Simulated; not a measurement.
# Nd2Ge2Se8Co2, r2SCAN: a self-consistent calculation at fixed positions

Program: an electronic-structure code (development build), plane waves with its own PAW datasets. The cell is a known structure type with other elements put in, at an estimated volume. It was generated, and needn't be a real material.

## Input

Lengths are in Å, energies in eV and positions fractional. Keys for the starting density, mixing and convergence are left out.

```yaml
crystal:
  lattice:
    - [-10.36708753, 0.0, 0.0]
    - [0.0, -5.12328352, 3.21738818]
    - [0.0, 5.12328352, 3.21738818]
  atoms:
    - { symbol: Nd, position: [0.5, 0.64195, 0.64195] }
    - { symbol: Nd, position: [0.0, 0.64195, 0.64195] }
    - { symbol: Ge, position: [0.25, 0.93498, 0.37542] }
    - { symbol: Ge, position: [0.75, 0.37542, 0.93498] }
    - { symbol: Se, position: [0.25, 0.33542, 0.46238] }
    - { symbol: Se, position: [0.75, 0.46238, 0.33542] }
    - { symbol: Se, position: [0.42509, 0.71081, 0.17155] }
    - { symbol: Se, position: [0.57491, 0.17155, 0.71081] }
    - { symbol: Se, position: [0.07491, 0.71081, 0.17155] }
    - { symbol: Se, position: [0.92509, 0.17155, 0.71081] }
    - { symbol: Se, position: [0.75, 0.75185, 0.92877] }
    - { symbol: Se, position: [0.25, 0.92877, 0.75185] }
    - { symbol: Co, position: [0.25, 0.3709, 0.03446] }
    - { symbol: Co, position: [0.75, 0.03446, 0.3709] }
kpoints:
  mp_grid: { grid: [2, 4, 4], shift: [0.0, 0.0, 0.0] }
magnetization:
  spin_polarized: false
scf:
  occupations: { method: fermi_dirac, width: 0.0101 }
hamiltonian:
  pseudopotentials: { kind: paw }
  xc: r2scan
basis:
  ecutwfc: 500
```

## Result

- Free energy: -77386.8007 eV per cell, -5527.6286 eV per atom (its zero depends on the PAW datasets)
- Energy extrapolated to zero smearing: -77386.7865 eV per cell
- Valence electrons: 218
- k-points at the start of the run: 20 (the crystal's symmetry wasn't imposed)
- Spin: not polarised

Electrons near each atom are the smooth valence density's integral over a sphere (radii in Å: Nd 1.40, Ge 1.40, Se 1.40, Co 1.39). The spheres may overlap, only waves up to 11 Å⁻¹ are summed, and the values aren't ionic charges.

| Atom | Electrons |
|---|---|
| Nd 1 | 11.46 |
| Nd 2 | 11.46 |
| Ge 3 | 13.47 |
| Ge 4 | 13.47 |
| Se 5 | 15.17 |
| Se 6 | 15.17 |
| Se 7 | 15.16 |
| Se 8 | 15.16 |
| Se 9 | 15.16 |
| Se 10 | 15.16 |
| Se 11 | 15.25 |
| Se 12 | 15.25 |
| Co 13 | 16.21 |
| Co 14 | 16.21 |

Long-wave Fourier components of the smooth valence density, as its integral over the cell times exp(-iG·r), in electrons:

| h k l | d, Å | Re | Im |
|---|---|---|---|
| 0 0 1 | 5.449 | -7.92 | 5.64 |
| 0 1 0 | 5.449 | -7.92 | 5.64 |
| 2 0 0 | 5.184 | -56.4 | 0.00 |
| 0 1 -1 | 5.123 | -39.4 | 0.01 |
| 1 0 1 | 4.824 | -11.9 | 3.67 |
| 1 0 -1 | 4.824 | 11.9 | 3.67 |
| 1 1 0 | 4.824 | 11.9 | -3.67 |
| 1 -1 0 | 4.824 | -11.9 | -3.67 |
| 1 1 -1 | 4.593 | -15.7 | -0.01 |
| 1 -1 1 | 4.593 | 15.7 | -0.01 |
| 2 0 1 | 3.756 | -6.13 | 26.3 |
| 2 0 -1 | 3.756 | -6.13 | -26.3 |
| 2 1 0 | 3.756 | -6.14 | 26.3 |
| 2 -1 0 | 3.756 | -6.14 | -26.3 |

This state isn't known to be the ground state.
